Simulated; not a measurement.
# Cr2Pb4, a composed functional: a self-consistent calculation at fixed positions

Program: an electronic-structure code (development build), plane waves with its own PAW datasets. The cell is disordered. It was generated, and needn't be a real material.

## Input

Lengths are in Å, energies in eV and positions fractional. Keys for the starting density, mixing and convergence are left out.

```yaml
crystal:
  lattice:
    - [7.143661, 0.222448, -1.472895]
    - [-0.770605, 6.320209, 1.180698]
    - [0.533418, -0.970633, 6.219804]
  atoms:
    - { symbol: Cr, position: [0.693611, 0.35905, 0.951268] }
    - { symbol: Cr, position: [0.481928, 0.841815, 0.904844] }
    - { symbol: Pb, position: [0.10176, 0.805333, 0.320504] }
    - { symbol: Pb, position: [0.573766, 0.597146, 0.422949] }
    - { symbol: Pb, position: [0.964197, 0.818754, 0.805446] }
    - { symbol: Pb, position: [0.146878, 0.314376, 0.599021] }
kpoints:
  mp_grid: { grid: [3, 3, 3], shift: [0.0, 0.0, 0.0] }
magnetization:
  spin_polarized: false
scf:
  occupations: { method: fermi_dirac }
  lower_state_search: "off"
hamiltonian:
  pseudopotentials: { kind: paw }
  xc: { exchange: r2scan, correlation: pbe }
basis:
  ecutwfc: 500
```

## Result

- Free energy: -54425.2632 eV per cell, -9070.8772 eV per atom (its zero depends on the PAW datasets)
- Energy extrapolated to zero smearing: -54425.0865 eV per cell
- Valence electrons: 84
- k-points at the start of the run: 14
- Spin: not polarised

Electrons near each atom are the smooth valence density's integral over a sphere (radii in Å: Cr 1.40, Pb 1.40). The spheres may overlap, only waves up to 11 Å⁻¹ are summed, and the values aren't ionic charges.

| Atom | Electrons |
|---|---|
| Cr 1 | 12.52 |
| Cr 2 | 12.52 |
| Pb 3 | 11.85 |
| Pb 4 | 11.81 |
| Pb 5 | 11.86 |
| Pb 6 | 11.80 |

Long-wave Fourier components of the smooth valence density, as its integral over the cell times exp(-iG·r), in electrons:

| h k l | d, Å | Re | Im |
|---|---|---|---|
| 1 0 0 | 7.190 | 1.01 | 1.70 |
| 0 1 0 | 6.426 | -6.49 | 18.7 |
| 0 0 1 | 6.271 | 1.16 | 12.6 |
| 1 -1 0 | 5.111 | 6.23 | -9.12 |
| 1 0 -1 | 5.033 | -6.94 | 13.2 |
| 1 1 0 | 4.524 | 11.2 | -9.57 |
| 0 1 1 | 4.499 | 14.3 | 4.73 |
| 0 1 -1 | 4.478 | 3.45 | -2.76 |
| 1 0 1 | 4.469 | -13.5 | 17.3 |
| 1 -1 -1 | 4.146 | -12.9 | -9.61 |
| 1 1 -1 | 3.801 | 6.24 | 10.7 |
| 1 -1 1 | 3.801 | -26.1 | -7.62 |
| 2 0 0 | 3.595 | 15.6 | -24.6 |
| 1 1 1 | 3.550 | 6.21 | -12.7 |

This state isn't known to be the ground state.
